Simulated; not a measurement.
# Tl4Ca2O8H, PBE: a self-consistent calculation at fixed positions

Program: an electronic-structure code (development build), plane waves with its own PAW datasets. The cell is a crystal's, with a point defect. It was generated, and needn't be a real material.

## Input

Lengths are in Å, energies in eV and positions fractional. Keys for the starting density, mixing and convergence are left out.

```yaml
crystal:
  lattice:
    - [3.475488, -0.047759, 0.003064]
    - [1.81689, -5.639754, 0.034679]
    - [-0.009654, 0.063029, -10.526654]
  atoms:
    - { symbol: Tl, position: [0.397348, 0.254967, 0.922653] }
    - { symbol: Tl, position: [0.641424, 0.741852, 0.429429] }
    - { symbol: Tl, position: [0.632774, 0.737558, 0.0677] }
    - { symbol: Tl, position: [0.371293, 0.281189, 0.5683] }
    - { symbol: Ca, position: [0.088584, 0.799661, 0.744673] }
    - { symbol: Ca, position: [0.899781, 0.209162, 0.254146] }
    - { symbol: O, position: [0.290961, 0.430238, 0.373483] }
    - { symbol: O, position: [0.734426, 0.571522, 0.868525] }
    - { symbol: O, position: [0.733401, 0.580109, 0.631906] }
    - { symbol: O, position: [0.289915, 0.418643, 0.12377] }
    - { symbol: O, position: [0.989185, 0.014096, 0.999369] }
    - { symbol: O, position: [0.981379, 0.011583, 0.501738] }
    - { symbol: O, position: [0.431193, 0.083768, 0.756363] }
    - { symbol: O, position: [0.50566, 0.920557, 0.248153] }
    - { symbol: H, position: [0.725369, 0.369732, 0.756881] }
kpoints:
  mp_grid: { grid: [6, 3, 2], shift: [0.0, 0.0, 0.5] }
magnetization:
  spin_polarized: false
scf:
  occupations: { method: fermi_dirac }
hamiltonian:
  pseudopotentials: { kind: paw }
  xc: pbe
total_charge: -2
basis:
  ecutwfc: 420
```

## Result

- Free energy: -53940.8629 eV per cell, -3596.0575 eV per atom (its zero depends on the PAW datasets)
- Energy extrapolated to zero smearing: -53940.8059 eV per cell
- Valence electrons: 123
- k-points at the start of the run: 18
- Spin: not polarised

Electrons near each atom are the smooth valence density's integral over a sphere (radii in Å: Tl 1.40, Ca 1.40, O 0.95, H 0.66). The spheres may overlap, only waves up to 11 Å⁻¹ are summed, and the values aren't ionic charges.

| Atom | Electrons |
|---|---|
| Tl 1 | 11.50 |
| Tl 2 | 11.39 |
| Tl 3 | 11.39 |
| Tl 4 | 11.38 |
| Ca 5 | 8.60 |
| Ca 6 | 8.59 |
| O 7 | 5.60 |
| O 8 | 5.57 |
| O 9 | 5.60 |
| O 10 | 5.56 |
| O 11 | 5.61 |
| O 12 | 5.59 |
| O 13 | 5.72 |
| O 14 | 5.68 |
| H 15 | 0.53 |

Long-wave Fourier components of the smooth valence density, as its integral over the cell times exp(-iG·r), in electrons:

| h k l | d, Å | Re | Im |
|---|---|---|---|
| 0 0 1 | 10.526 | -0.34 | 1.84 |
| 0 1 0 | 5.614 | 1.24 | -1.61 |
| 0 0 2 | 5.263 | 8.17 | 1.08 |
| 0 1 -1 | 4.978 | 0.26 | 0.25 |
| 0 1 1 | 4.929 | 2.31 | -1.34 |
| 0 1 -2 | 3.862 | -4.67 | -0.70 |
| 0 1 2 | 3.817 | -1.76 | 1.32 |
| 0 0 3 | 3.509 | -0.38 | -1.19 |
| 1 1 0 | 3.346 | -14.9 | 0.41 |
| 1 0 0 | 3.293 | -14.2 | 1.73 |
| 1 1 -1 | 3.193 | 6.29 | -0.69 |
| 1 1 1 | 3.184 | -6.56 | -1.34 |
| 1 0 1 | 3.145 | 2.30 | 1.20 |
| 1 0 -1 | 3.141 | -4.91 | -0.37 |

This state isn't known to be the ground state.
